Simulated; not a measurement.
# Te6Rb2Hf2Ag2, a composed functional: a self-consistent calculation at fixed positions

Program: an electronic-structure code (development build), plane waves with its own PAW datasets. The cell is a known structure type with other elements put in, at an estimated volume, with no exact symmetry. It was generated, and needn't be a real material.

## Input

Lengths are in Å, energies in eV and positions fractional. Keys for the starting density, mixing and convergence are left out.

```yaml
crystal:
  lattice:
    - [9.20347964, -0.00929795, -0.12618244]
    - [-0.00435724, 4.12994406, 0.11242476]
    - [-4.21361143, 0.27380609, 10.65601511]
  atoms:
    - { symbol: Te, position: [0.103554, 0.714062, 0.85789] }
    - { symbol: Te, position: [0.88956, 0.270158, 0.131185] }
    - { symbol: Rb, position: [0.742613, 0.231178, 0.70191] }
    - { symbol: Rb, position: [0.268803, 0.754869, 0.284214] }
    - { symbol: Te, position: [0.44962, 0.225823, 0.121212] }
    - { symbol: Te, position: [0.553152, 0.735743, 0.885467] }
    - { symbol: Hf, position: [0.72199, 0.756568, 0.172219] }
    - { symbol: Hf, position: [0.285012, 0.249394, 0.834625] }
    - { symbol: Te, position: [0.722392, 0.739449, 0.425009] }
    - { symbol: Te, position: [0.283656, 0.187704, 0.577162] }
    - { symbol: Ag, position: [0.08212, 0.719952, 0.59962] }
    - { symbol: Ag, position: [0.93251, 0.225182, 0.400493] }
kpoints:
  mp_grid: { grid: [2, 4, 2], shift: [0.0, 0.5, 0.5] }
magnetization:
  spin_polarized: false
scf:
  occupations: { method: gaussian, width: 0.0453 }
  lower_state_search: "off"
hamiltonian:
  pseudopotentials: { kind: paw }
  xc: { exchange: slater, correlation: lda }
basis:
  ecutwfc: 420
```

## Result

- Free energy: -93182.3074 eV per cell, -7765.1923 eV per atom (its zero depends on the PAW datasets)
- Energy extrapolated to zero smearing: -93182.3074 eV per cell
- Valence electrons: 204
- k-points at the start of the run: 8
- Spin: not polarised

Electrons near each atom are the smooth valence density's integral over a sphere (radii in Å: Te 1.40, Rb 1.40, Hf 1.40, Ag 1.40). The spheres may overlap, only waves up to 11 Å⁻¹ are summed, and the values aren't ionic charges.

| Atom | Electrons |
|---|---|
| Te 1 | 14.28 |
| Te 2 | 14.26 |
| Rb 3 | 7.43 |
| Rb 4 | 7.44 |
| Te 5 | 14.15 |
| Te 6 | 14.14 |
| Hf 7 | 23.87 |
| Hf 8 | 23.86 |
| Te 9 | 14.13 |
| Te 10 | 14.12 |
| Ag 11 | 18.03 |
| Ag 12 | 17.99 |

Long-wave Fourier components of the smooth valence density, as its integral over the cell times exp(-iG·r), in electrons:

| h k l | d, Å | Re | Im |
|---|---|---|---|
| 0 0 1 | 10.586 | 5.79 | -0.30 |
| 1 0 0 | 8.511 | 10.4 | -0.36 |
| 1 0 -1 | 8.369 | -87.8 | 0.32 |
| 1 0 1 | 5.663 | 24.6 | 0.90 |
| 1 0 -2 | 5.539 | -9.72 | -0.04 |
| 0 0 2 | 5.293 | -10.7 | -0.58 |
| 2 0 -1 | 4.601 | -18.9 | 1.82 |
| 2 0 0 | 4.256 | -29.4 | 1.60 |
| 2 0 -2 | 4.184 | 16.2 | -3.59 |
| 0 1 0 | 4.126 | 1.59 | 0.69 |
| 0 1 1 | 3.914 | 1.39 | -5.01 |
| 1 0 2 | 3.881 | 20.5 | 0.27 |
| 1 0 -3 | 3.813 | -28.5 | 4.76 |
| 0 1 -1 | 3.777 | -10.6 | 2.23 |

This state isn't known to be the ground state.
